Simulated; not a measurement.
# CaB, r2SCAN: a self-consistent calculation at fixed positions

Program: an electronic-structure code (development build), plane waves with its own PAW datasets. The system is an isolated atom, molecule or cluster in a periodic box.

## Input

Lengths are in Å, energies in eV and positions fractional. Keys for the starting density, mixing and convergence are left out.

```yaml
crystal:
  lattice:
    - [9.887256, 0.0, 0.0]
    - [0.0, 8.421339, 0.0]
    - [0.0, 0.0, 9.576274]
  atoms:
    - { symbol: Ca, position: [0.581345088, 0.487055304, 0.576622437], spin: 1.0 }
    - { symbol: B, position: [0.418654912, 0.512944696, 0.423377563] }
kpoints:
  mp_grid: { grid: [1, 1, 1], shift: [0.0, 0.0, 0.0] }
magnetization:
  spin_polarized: true
scf:
  occupations: { method: gaussian, width: 0.0111 }
hamiltonian:
  pseudopotentials: { kind: paw }
  xc: r2scan
basis:
  ecutwfc: 500
```

## Result

- Free energy: -1971.5132 eV per cell, -985.7566 eV per atom (its zero depends on the PAW datasets)
- Energy extrapolated to zero smearing: -1971.5132 eV per cell
- Valence electrons: 13
- k-points at the start of the run: 1
- Spin: collinear
- Total spin moment of the cell: about 3.0 μB

Electrons near each atom are the smooth valence density's integral over a sphere (radii in Å: Ca 1.40, B 1.15). The spheres may overlap, only waves up to 11 Å⁻¹ are summed, and the values aren't ionic charges. The spin moments are the program's own, from other spheres that don't overlap.

| Atom | Electrons | Spin moment, μB |
|---|---|---|
| Ca 1 | 8.52 | 0.19 |
| B 2 | 2.22 | 0.79 |

Long-wave Fourier components of the smooth valence density, as its integral over the cell times exp(-iG·r), in electrons:

| h k l | d, Å | Re | Im |
|---|---|---|---|
| 1 0 0 | 9.887 | -10.5 | 2.77 |
| 0 0 1 | 9.576 | -10.7 | 2.62 |
| 0 1 0 | 8.421 | -11.7 | -0.46 |
| 1 0 1 | 6.879 | 6.24 | -4.36 |
| 1 0 -1 | 6.879 | 11.2 | -0.17 |
| 1 1 0 | 6.411 | 10.0 | -2.30 |
| 1 -1 0 | 6.411 | 9.13 | -3.04 |
| 0 1 1 | 6.324 | 10.1 | -2.15 |
| 0 1 -1 | 6.324 | 9.27 | 2.90 |
| 1 1 1 | 5.327 | -6.37 | 4.09 |
| 1 1 -1 | 5.327 | -10.3 | -0.28 |
| 1 -1 1 | 5.327 | -5.02 | 4.45 |
| 1 -1 -1 | 5.327 | -10.2 | 0.61 |
| 2 0 0 | 4.944 | 5.27 | -4.34 |

This state isn't known to be the ground state.
